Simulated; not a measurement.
# CuCoP2O7, PBE +U: a self-consistent calculation at fixed positions

Program: an electronic-structure code (development build), plane waves with its own PAW datasets. The cell is strained, with displaced atoms. It was generated, and needn't be a real material.

## Input

Lengths are in Å, energies in eV and positions fractional. Keys for the starting density, mixing and convergence are left out.

```yaml
crystal:
  lattice:
    - [1.730833, -4.272334, -0.01687]
    - [2.616544, 2.141883, 4.308604]
    - [-2.646487, -2.129637, 4.336216]
  atoms:
    - { symbol: Cu, position: [0.719257, 0.929559, 0.524889] }
    - { symbol: Co, position: [0.720269, 0.273333, 0.899671] }
    - { symbol: P, position: [0.316474, 0.411064, 0.42689] }
    - { symbol: P, position: [0.179946, 0.847213, 0.021186] }
    - { symbol: O, position: [0.971592, 0.242734, 0.61589] }
    - { symbol: O, position: [0.470818, 0.275915, 0.261232] }
    - { symbol: O, position: [0.5266, 0.535893, 0.577992] }
    - { symbol: O, position: [0.233243, 0.521314, 0.14837] }
    - { symbol: O, position: [0.469404, 0.006182, 0.816923] }
    - { symbol: O, position: [0.931983, 0.656491, 0.868997] }
    - { symbol: O, position: [0.920728, 0.945298, 0.176083] }
kpoints:
  mp_grid: { grid: [4, 4, 4], shift: [0.0, 0.0, 0.5] }
magnetization:
  spin_polarized: true
scf:
  occupations: { method: fermi_dirac }
hamiltonian:
  pseudopotentials: { kind: paw }
  xc: pbe
  hubbard:
    projectors: all-electron-ortho-atomic
    sites:
      - { species: Co, l: d, u_eff: 1.31 }
      - { species: Cu, l: d, u_eff: 2.75 }
basis:
  ecutwfc: 420
```

## Result

- Free energy: -17228.4435 eV per cell, -1566.2221 eV per atom (its zero depends on the PAW datasets)
- Energy extrapolated to zero smearing: -17228.3893 eV per cell
- Valence electrons: 88
- k-points at the start of the run: 32
- Spin: collinear
- Total spin moment of the cell: about 2.2 μB

Electrons near each atom are the smooth valence density's integral over a sphere (radii in Å: Cu 1.40, Co 1.39, P 1.39, O 0.95). The spheres may overlap, only waves up to 11 Å⁻¹ are summed, and the values aren't ionic charges. The spin moments are the program's own, from other spheres that don't overlap.

| Atom | Electrons | Spin moment, μB |
|---|---|---|
| Cu 1 | 18.55 | -0.45 |
| Co 2 | 16.69 | 2.31 |
| P 3 | 8.79 | 0.00 |
| P 4 | 7.22 | 0.00 |
| O 5 | 5.79 | 0.01 |
| O 6 | 5.95 | 0.01 |
| O 7 | 5.81 | -0.01 |
| O 8 | 5.77 | 0.01 |
| O 9 | 5.91 | 0.01 |
| O 10 | 5.58 | -0.03 |
| O 11 | 5.77 | -0.02 |

Long-wave Fourier components of the smooth valence density, as its integral over the cell times exp(-iG·r), in electrons:

| h k l | d, Å | Re | Im |
|---|---|---|---|
| 0 0 1 | 5.206 | -2.12 | 10.1 |
| 0 1 0 | 5.166 | 8.37 | -9.25 |
| 1 0 0 | 4.408 | -6.07 | 24.6 |
| 0 1 1 | 4.322 | -5.44 | -4.57 |
| 1 -1 0 | 3.834 | -4.00 | 10.1 |
| 1 0 1 | 3.826 | -8.67 | -8.02 |
| 0 1 -1 | 3.241 | -12.6 | -10.1 |
| 1 -1 -1 | 3.099 | -21.0 | -8.84 |
| 1 -1 1 | 3.075 | -18.4 | -37.7 |
| 1 1 1 | 3.073 | 25.2 | -3.87 |
| 1 0 -1 | 3.037 | 20.2 | -5.12 |
| 1 1 0 | 3.017 | 4.95 | 21.3 |
| 0 1 2 | 2.641 | 15.3 | 3.84 |
| 0 2 1 | 2.625 | -10.2 | -13.9 |

This state isn't known to be the ground state.
